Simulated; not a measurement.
# Na4N3O8, r2SCAN: a self-consistent calculation at fixed positions

Program: an electronic-structure code (development build), plane waves with its own PAW datasets. The cell is a crystal's, with a point defect. It was generated, and needn't be a real material.

## Input

Lengths are in Å, energies in eV and positions fractional. Keys for the starting density, mixing and convergence are left out.

```yaml
crystal:
  lattice:
    - [4.619079, -0.021954, -0.007452]
    - [-0.021559, 4.578534, 0.062794]
    - [-0.018931, 0.147936, 10.440187]
  atoms:
    - { symbol: Na, position: [0.717273, 0.270912, 0.758373] }
    - { symbol: Na, position: [0.265564, 0.720819, 0.254519] }
    - { symbol: Na, position: [0.220886, 0.22659, 0.496033] }
    - { symbol: Na, position: [0.766206, 0.784265, 0.9959] }
    - { symbol: "N", position: [0.30712, 0.31248, 0.9964] }
    - { symbol: "N", position: [0.799836, 0.207139, 0.246332] }
    - { symbol: "N", position: [0.192307, 0.793772, 0.751585] }
    - { symbol: O, position: [0.411501, 0.738719, 0.46743] }
    - { symbol: O, position: [0.280876, 0.587789, 0.030249] }
    - { symbol: O, position: [0.923532, 0.754908, 0.782076] }
    - { symbol: O, position: [0.237545, 0.069827, 0.715327] }
    - { symbol: O, position: [0.071047, 0.234755, 0.279906] }
    - { symbol: O, position: [0.76182, 0.919948, 0.215006] }
    - { symbol: O, position: [0.730171, 0.434682, 0.530506] }
    - { symbol: O, position: [0.547735, 0.265669, 0.967246] }
kpoints:
  mp_grid: { grid: [4, 4, 2], shift: [0.0, 0.0, 0.5] }
magnetization:
  spin_polarized: false
scf:
  occupations: { method: fermi_dirac }
  lower_state_search: "off"
hamiltonian:
  pseudopotentials: { kind: paw }
  xc: r2scan
total_charge: 2
basis:
  ecutwfc: 500
```

## Result

- Free energy: -11645.4032 eV per cell, -776.3602 eV per atom (its zero depends on the PAW datasets)
- Energy extrapolated to zero smearing: -11645.1307 eV per cell
- Valence electrons: 97
- k-points at the start of the run: 16
- Spin: not polarised

Electrons near each atom are the smooth valence density's integral over a sphere (radii in Å: Na 1.40, N 1.02, O 0.95). The spheres may overlap, only waves up to 11 Å⁻¹ are summed, and the values aren't ionic charges.

| Atom | Electrons |
|---|---|
| Na 1 | 8.24 |
| Na 2 | 8.26 |
| Na 3 | 8.23 |
| Na 4 | 8.25 |
| N 5 | 5.95 |
| N 6 | 5.32 |
| N 7 | 5.49 |
| O 8 | 5.14 |
| O 9 | 5.78 |
| O 10 | 5.82 |
| O 11 | 5.75 |
| O 12 | 5.78 |
| O 13 | 5.67 |
| O 14 | 5.12 |
| O 15 | 6.08 |

Long-wave Fourier components of the smooth valence density, as its integral over the cell times exp(-iG·r), in electrons:

| h k l | d, Å | Re | Im |
|---|---|---|---|
| 0 0 1 | 10.437 | 5.15 | 0.08 |
| 0 0 2 | 5.219 | -4.03 | 1.89 |
| 1 0 0 | 4.619 | 0.06 | -4.65 |
| 0 1 0 | 4.577 | 0.71 | -2.67 |
| 0 1 1 | 4.235 | 3.81 | 8.35 |
| 1 0 -1 | 4.229 | 2.45 | 9.91 |
| 1 0 1 | 4.219 | -7.80 | 8.30 |
| 0 1 -1 | 4.149 | -5.43 | 8.01 |
| 0 1 2 | 3.490 | -14.3 | -3.58 |
| 0 0 3 | 3.479 | 2.54 | 0.41 |
| 1 0 -2 | 3.464 | -17.0 | -4.11 |
| 1 0 2 | 3.453 | -16.4 | -4.13 |
| 0 1 -2 | 3.394 | -15.2 | -2.03 |
| 1 -1 0 | 3.267 | 1.77 | -0.10 |

This state isn't known to be the ground state.
